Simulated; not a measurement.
# Ag2Te4Ga2, r2SCAN with spin-orbit coupling: a self-consistent calculation at fixed positions

Program: an electronic-structure code (development build), plane waves with its own PAW datasets. The cell is strained, with displaced atoms. It was generated, and needn't be a real material.

## Input

Lengths are in Å, energies in eV and positions fractional. Keys for the starting density, mixing and convergence are left out.

```yaml
crystal:
  lattice:
    - [-0.005063, 6.25152, -0.064809]
    - [6.204267, -0.005063, 0.015375]
    - [3.085005, 3.18476, -6.030822]
  atoms:
    - { symbol: Ag, position: [0.044178, 0.997651, 0.984393] }
    - { symbol: Ag, position: [0.699762, 0.261267, 0.539914] }
    - { symbol: Te, position: [0.385799, 0.402437, 0.739093] }
    - { symbol: Te, position: [0.612937, 0.125753, 0.237444] }
    - { symbol: Te, position: [0.857225, 0.851705, 0.764466] }
    - { symbol: Te, position: [0.145976, 0.634665, 0.243484] }
    - { symbol: Ga, position: [0.489905, 0.48625, 0.99993] }
    - { symbol: Ga, position: [0.25338, 0.741084, 0.498246] }
kpoints:
  mp_grid: { grid: [4, 3, 3], shift: [0.0, 0.5, 0.5] }
magnetization:
  noncollinear: true
  spin_orbit: true
scf:
  occupations: { method: gaussian, width: 0.2527 }
hamiltonian:
  pseudopotentials: { kind: paw_fr }
  xc: r2scan
basis:
  ecutwfc: 500
```

## Result

- Free energy: -50703.5144 eV per cell, -6337.9393 eV per atom (its zero depends on the PAW datasets)
- Energy extrapolated to zero smearing: -50703.5144 eV per cell
- Valence electrons: 128
- k-points at the start of the run: 19
- Spin: spinor wavefunctions, with every site's spin moment under 0.01 μB

Electrons near each atom are the smooth valence density's integral over a sphere (radii in Å: Ag 1.40, Te 1.40, Ga 1.40). The spheres may overlap, only waves up to 11 Å⁻¹ are summed, and the values aren't ionic charges.

| Atom | Electrons |
|---|---|
| Ag 1 | 18.15 |
| Ag 2 | 18.23 |
| Te 3 | 14.45 |
| Te 4 | 14.18 |
| Te 5 | 14.17 |
| Te 6 | 14.26 |
| Ga 7 | 12.13 |
| Ga 8 | 12.04 |

Long-wave Fourier components of the smooth valence density, as the integral over the cell of the density times exp(-iG·r), in electrons:

| h k l | d, Å | Re | Im |
|---|---|---|---|
| 0 0 1 | 6.005 | 2.41 | 5.69 |
| 1 0 1 | 5.592 | 3.67 | -6.90 |
| 0 1 0 | 5.523 | 1.15 | -2.45 |
| 0 1 1 | 5.501 | 10.6 | 3.05 |
| 1 0 0 | 5.498 | -4.45 | -1.02 |
| 1 -1 0 | 4.407 | 0.51 | -9.05 |
| 1 1 1 | 4.400 | -0.22 | -1.32 |
| 1 -1 1 | 3.584 | 45.6 | 41.1 |
| 1 1 2 | 3.568 | 48.2 | -45.1 |
| 1 1 0 | 3.531 | 47.6 | 43.3 |
| 1 -1 -1 | 3.523 | 43.5 | -40.6 |
| 1 0 2 | 3.403 | 7.55 | 5.45 |
| 0 1 -1 | 3.371 | 5.45 | 5.54 |
| 0 1 2 | 3.356 | -5.15 | -0.97 |

This state isn't known to be the ground state.
